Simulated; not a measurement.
# HBrMg2Li4Pt2, PBEsol: a self-consistent calculation at fixed positions

Program: an electronic-structure code (development build), plane waves with its own PAW datasets. The cell is a stack of two films. It was generated, and needn't be a real material.

## Input

Lengths are in Å, energies in eV and positions fractional. Keys for the starting density, mixing and convergence are left out.

```yaml
crystal:
  lattice:
    - [3.996171, -0.048504, 0.090711]
    - [0.077447, -4.196293, 0.111662]
    - [0.215178, -0.263332, 9.817518]
  atoms:
    - { symbol: H, position: [0.907608, 0.918947, 0.160234] }
    - { symbol: Br, position: [0.447538, 0.427997, 0.134737] }
    - { symbol: Mg, position: [0.880874, 0.850597, 0.524262] }
    - { symbol: Mg, position: [0.272228, 0.337875, 0.891786] }
    - { symbol: Li, position: [0.312251, 0.357792, 0.543546] }
    - { symbol: Li, position: [0.742565, 0.865105, 0.879761] }
    - { symbol: Li, position: [0.292669, 0.885485, 0.366488] }
    - { symbol: Li, position: [0.806396, 0.347652, 0.716954] }
    - { symbol: Pt, position: [0.841955, 0.363121, 0.362695] }
    - { symbol: Pt, position: [0.261523, 0.770035, 0.686404] }
kpoints:
  mp_grid: { grid: [5, 4, 2], shift: [0.0, 0.5, 0.0] }
magnetization:
  spin_polarized: false
scf:
  occupations: { method: fermi_dirac }
  lower_state_search: "off"
hamiltonian:
  pseudopotentials: { kind: paw }
  xc: pbesol
basis:
  ecutwfc: 420
```

## Result

- Free energy: -32156.2080 eV per cell, -3215.6208 eV per atom (its zero depends on the PAW datasets)
- Energy extrapolated to zero smearing: -32156.1404 eV per cell
- Valence electrons: 76
- k-points at the start of the run: 20
- Spin: not polarised

Electrons near each atom are the smooth valence density's integral over a sphere (radii in Å: H 0.66, Br 1.40, Mg 1.40, Li 1.40, Pt 1.40). The spheres may overlap, only waves up to 11 Å⁻¹ are summed, and the values aren't ionic charges.

| Atom | Electrons |
|---|---|
| H 1 | 0.46 |
| Br 2 | 6.02 |
| Mg 3 | 9.54 |
| Mg 4 | 8.99 |
| Li 5 | 3.29 |
| Li 6 | 2.66 |
| Li 7 | 2.74 |
| Li 8 | 2.95 |
| Pt 9 | 16.87 |
| Pt 10 | 17.10 |

Long-wave Fourier components of the smooth valence density, as its integral over the cell times exp(-iG·r), in electrons:

| h k l | d, Å | Re | Im |
|---|---|---|---|
| 0 0 1 | 9.800 | -18.2 | 7.91 |
| 0 0 2 | 4.900 | -3.96 | 6.31 |
| 0 1 0 | 4.191 | -9.65 | 0.91 |
| 1 0 0 | 3.992 | 7.15 | -5.50 |
| 0 1 1 | 3.928 | -18.9 | -2.28 |
| 0 1 -1 | 3.782 | 11.8 | -15.1 |
| 1 0 1 | 3.754 | 7.25 | -12.5 |
| 1 0 -1 | 3.642 | -30.7 | -6.50 |
| 0 1 2 | 3.271 | 23.2 | -9.85 |
| 0 0 3 | 3.267 | 7.41 | -2.78 |
| 1 0 2 | 3.163 | -6.74 | 13.0 |
| 0 1 -2 | 3.105 | -15.9 | 5.15 |
| 1 0 -2 | 3.031 | 12.9 | 0.85 |
| 1 1 0 | 2.933 | 8.96 | 1.32 |

This state isn't known to be the ground state.
